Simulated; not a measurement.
# MoLuBa2O6, PBE +U: a self-consistent calculation at fixed positions

Program: an electronic-structure code (development build), plane waves with its own PAW datasets. The cell is a known structure type with other elements put in, at an estimated volume. It was generated, and needn't be a real material.

## Input

Lengths are in Å, energies in eV and positions fractional. Keys for the starting density, mixing and convergence are left out.

```yaml
crystal:
  lattice:
    - [0.0, 4.14346601, 4.14346601]
    - [4.14346601, 0.0, 4.14346601]
    - [4.14346601, 4.14346601, 0.0]
  symmetry: { detect: false, time_reversal: true }
  atoms:
    - { symbol: Mo, position: [0.0, 0.0, 0.0], spin: 1.0 }
    - { symbol: Lu, position: [0.5, 0.5, 0.5] }
    - { symbol: Ba, position: [0.25, 0.25, 0.25] }
    - { symbol: Ba, position: [0.75, 0.75, 0.75] }
    - { symbol: O, position: [0.765478225, 0.234521775, 0.234521775] }
    - { symbol: O, position: [0.234521775, 0.765478225, 0.765478225] }
    - { symbol: O, position: [0.234521775, 0.765478225, 0.234521775] }
    - { symbol: O, position: [0.765478225, 0.234521775, 0.765478225] }
    - { symbol: O, position: [0.234521775, 0.234521775, 0.765478225] }
    - { symbol: O, position: [0.765478225, 0.765478225, 0.234521775] }
kpoints:
  mp_grid: { grid: [4, 4, 4], shift: [0.0, 0.0, 0.0] }
magnetization:
  spin_polarized: true
scf:
  occupations: { method: fermi_dirac }
hamiltonian:
  pseudopotentials: { kind: paw }
  xc: pbe
  hubbard:
    projectors: all-electron-ortho-atomic
    sites: [{ species: Mo, l: d, u_eff: 3.33 }]
basis:
  ecutwfc: 420
```

## Result

- Free energy: -35001.4929 eV per cell, -3500.1493 eV per atom (its zero depends on the PAW datasets)
- Energy extrapolated to zero smearing: -35001.4853 eV per cell
- Valence electrons: 95
- k-points at the start of the run: 36
- Spin: collinear
- Total spin moment of the cell: about 1.0 μB

Electrons near each atom are the smooth valence density's integral over a sphere (radii in Å: Mo 1.40, Lu 1.40, Ba 1.40, O 0.95). The spheres may overlap, only waves up to 11 Å⁻¹ are summed, and the values aren't ionic charges. The spin moments are the program's own, from other spheres that don't overlap.

| Atom | Electrons | Spin moment, μB |
|---|---|---|
| Mo 1 | 13.61 | 0.52 |
| Lu 2 | 23.25 | 0.01 |
| Ba 3 | 7.39 | 0.01 |
| Ba 4 | 7.39 | 0.01 |
| O 5 | 5.75 | 0.00 |
| O 6 | 5.75 | 0.00 |
| O 7 | 5.75 | 0.00 |
| O 8 | 5.75 | 0.00 |
| O 9 | 5.74 | 0.00 |
| O 10 | 5.74 | 0.00 |

Eigenvalues of the Hubbard occupation matrices (spin up; spin down):

- Mo 1 4d: 0.38 0.38 0.40 0.40 0.93; 0.26 0.30 0.30 0.38 0.38

Long-wave Fourier components of the smooth valence density, as its integral over the cell times exp(-iG·r), in electrons:

| h k l | d, Å | Re | Im |
|---|---|---|---|
| 0 0 1 | 4.785 | -7.29 | 0.00 |
| 0 1 0 | 4.785 | -7.27 | 0.00 |
| 1 0 0 | 4.785 | -7.27 | 0.00 |
| 1 1 1 | 4.785 | -7.27 | 0.00 |
| 0 1 1 | 4.144 | 29.6 | 0.00 |
| 1 0 1 | 4.144 | 29.6 | 0.00 |
| 1 1 0 | 4.144 | 29.6 | 0.00 |
| 0 1 -1 | 2.930 | 22.2 | 0.00 |
| 1 0 -1 | 2.930 | 22.2 | 0.00 |
| 1 1 2 | 2.930 | 22.2 | 0.00 |
| 1 -1 0 | 2.930 | 22.3 | 0.00 |
| 1 2 1 | 2.930 | 22.3 | 0.00 |
| 2 1 1 | 2.930 | 22.3 | 0.00 |
| 0 1 2 | 2.499 | -10.0 | 0.00 |

This state isn't known to be the ground state.
